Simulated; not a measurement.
# Rb2Br2F2, r2SCAN: a self-consistent calculation at fixed positions

Program: an electronic-structure code (development build), plane waves with its own PAW datasets. The cell is a known structure type with other elements put in, then strained and with its atoms displaced. It was generated, and needn't be a real material.

## Input

Lengths are in Å, energies in eV and positions fractional. Keys for the starting density, mixing and convergence are left out.

```yaml
crystal:
  lattice:
    - [4.724507, -0.001038, -0.002905]
    - [-0.001038, 4.721474, -0.000334]
    - [-0.004796, -0.000551, 7.795154]
  atoms:
    - { symbol: Rb, position: [0.255837, 0.251849, 0.192037] }
    - { symbol: Rb, position: [0.744883, 0.744968, 0.807326] }
    - { symbol: Br, position: [0.245888, 0.253693, 0.647365] }
    - { symbol: Br, position: [0.751383, 0.738202, 0.358342] }
    - { symbol: F, position: [0.753849, 0.238727, 0.002789] }
    - { symbol: F, position: [0.248579, 0.737319, 0.001373] }
kpoints:
  mp_grid: { grid: [4, 4, 3], shift: [0.5, 0.5, 0.0] }
magnetization:
  spin_polarized: false
scf:
  occupations: { method: fermi_dirac }
  lower_state_search: "off"
hamiltonian:
  pseudopotentials: { kind: paw }
  xc: r2scan
basis:
  ecutwfc: 500
```

## Result

- Free energy: -13764.3316 eV per cell, -2294.0553 eV per atom (its zero depends on the PAW datasets)
- Energy extrapolated to zero smearing: -13764.1258 eV per cell
- Valence electrons: 46
- k-points at the start of the run: 24
- Spin: not polarised

Electrons near each atom are the smooth valence density's integral over a sphere (radii in Å: Rb 1.40, Br 1.40, F 0.96). The spheres may overlap, only waves up to 11 Å⁻¹ are summed, and the values aren't ionic charges.

| Atom | Electrons |
|---|---|
| Rb 1 | 7.47 |
| Rb 2 | 7.47 |
| Br 3 | 5.84 |
| Br 4 | 5.84 |
| F 5 | 6.59 |
| F 6 | 6.59 |

Long-wave Fourier components of the smooth valence density, as its integral over the cell times exp(-iG·r), in electrons:

| h k l | d, Å | Re | Im |
|---|---|---|---|
| 0 0 1 | 7.795 | 11.8 | -0.04 |
| 1 0 0 | 4.724 | -0.05 | 0.00 |
| 0 1 0 | 4.721 | -0.81 | -0.02 |
| 1 0 -1 | 4.043 | 3.80 | -0.22 |
| 0 1 -1 | 4.039 | 4.06 | -0.20 |
| 0 1 1 | 4.038 | -3.83 | -0.08 |
| 1 0 1 | 4.038 | -3.84 | -0.06 |
| 0 0 2 | 3.898 | 2.20 | -0.29 |
| 1 -1 0 | 3.340 | 4.58 | 0.73 |
| 1 1 0 | 3.339 | -4.55 | 0.48 |
| 1 -1 -1 | 3.071 | -11.3 | 0.73 |
| 1 1 -1 | 3.070 | 11.4 | 1.07 |
| 1 -1 1 | 3.070 | -12.1 | 1.17 |
| 1 1 1 | 3.068 | 12.0 | 0.64 |

This state isn't known to be the ground state.
